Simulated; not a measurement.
# O6F2Be4B2, a composed functional: a self-consistent calculation at fixed positions

Program: an electronic-structure code (development build), plane waves with its own PAW datasets. The cell is a slab in vacuum. It was generated, and needn't be a real material.

## Input

Lengths are in Å, energies in eV and positions fractional. Keys for the starting density, mixing and convergence are left out.

```yaml
crystal:
  lattice:
    - [8.839473, 0.0, 0.0]
    - [1.0227, 4.281211, 0.0]
    - [0.0, 0.0, 20.5698533]
  atoms:
    - { symbol: O, position: [0.30042, 0.258774, 0.49402395] }
    - { symbol: O, position: [0.809516, 0.193913, 0.51686115] }
    - { symbol: F, position: [0.060568, 0.713073, 0.50302652] }
    - { symbol: F, position: [0.505048, 0.01065, 0.41322609] }
    - { symbol: Be, position: [0.234596, 0.635926, 0.48785864] }
    - { symbol: Be, position: [0.323913, 0.096215, 0.4230879] }
    - { symbol: Be, position: [0.881732, 0.797788, 0.51328299] }
    - { symbol: Be, position: [0.79007, 0.337717, 0.58351174] }
    - { symbol: B, position: [0.329863, 0.070449, 0.55160138] }
    - { symbol: B, position: [0.782437, 0.370089, 0.45763449] }
    - { symbol: O, position: [0.775761, 0.663357, 0.4562246] }
    - { symbol: O, position: [0.845071, 0.644053, 0.58677391] }
    - { symbol: O, position: [0.337806, 0.771249, 0.54881186] }
    - { symbol: O, position: [0.266893, 0.775556, 0.42332792] }
kpoints:
  mp_grid: { grid: [2, 4, 1], shift: [0.0, 0.5, 0.0] }
magnetization:
  spin_polarized: false
scf:
  occupations: { method: fermi_dirac }
  lower_state_search: "off"
hamiltonian:
  pseudopotentials: { kind: paw }
  xc: { exchange: { rpbe: 0.85, rpw86: 0.15 }, correlation: vwn5 }
efield:
  axis: 3
  dipole_correction: true
  amplitude: -0.001
basis:
  ecutwfc: 420
```

## Result

- Free energy: -5825.9532 eV per cell, -416.1395 eV per atom (its zero depends on the PAW datasets)
- Energy extrapolated to zero smearing: -5825.9016 eV per cell
- Valence electrons: 64
- k-points at the start of the run: 4
- Spin: not polarised

Electrons near each atom are the smooth valence density's integral over a sphere (radii in Å: O 0.95, F 0.96, Be 1.31, B 1.15). The spheres may overlap, only waves up to 11 Å⁻¹ are summed, and the values aren't ionic charges.

| Atom | Electrons |
|---|---|
| O 1 | 5.92 |
| O 2 | 5.96 |
| F 3 | 6.86 |
| F 4 | 6.72 |
| Be 5 | 5.04 |
| Be 6 | 3.88 |
| Be 7 | 4.03 |
| Be 8 | 3.51 |
| B 9 | 4.21 |
| B 10 | 4.29 |
| O 11 | 5.90 |
| O 12 | 5.71 |
| O 13 | 5.86 |
| O 14 | 5.74 |

Long-wave Fourier components of the smooth valence density, as the integral over the cell of the density times exp(-iG·r), in electrons:

| h k l | d, Å | Re | Im |
|---|---|---|---|
| 0 0 1 | 20.570 | -59.5 | -2.42 |
| 0 0 2 | 10.285 | 47.3 | 4.12 |
| 1 0 0 | 8.598 | 0.58 | -2.88 |
| 1 0 1 | 7.933 | -4.33 | 8.00 |
| 1 0 -1 | 7.933 | 1.70 | -2.10 |
| 0 0 3 | 6.857 | -31.0 | -4.57 |
| 1 0 2 | 6.596 | 7.88 | -11.4 |
| 1 0 -2 | 6.596 | -1.33 | 5.20 |
| 1 0 3 | 5.361 | -9.84 | 11.7 |
| 1 0 -3 | 5.361 | -1.84 | -5.53 |
| 0 0 4 | 5.143 | 15.2 | 3.62 |
| 1 0 4 | 4.413 | 9.59 | -8.90 |
| 1 0 -4 | 4.413 | 6.86 | 3.29 |
| 2 0 0 | 4.299 | -16.3 | 18.5 |

This state isn't known to be the ground state.
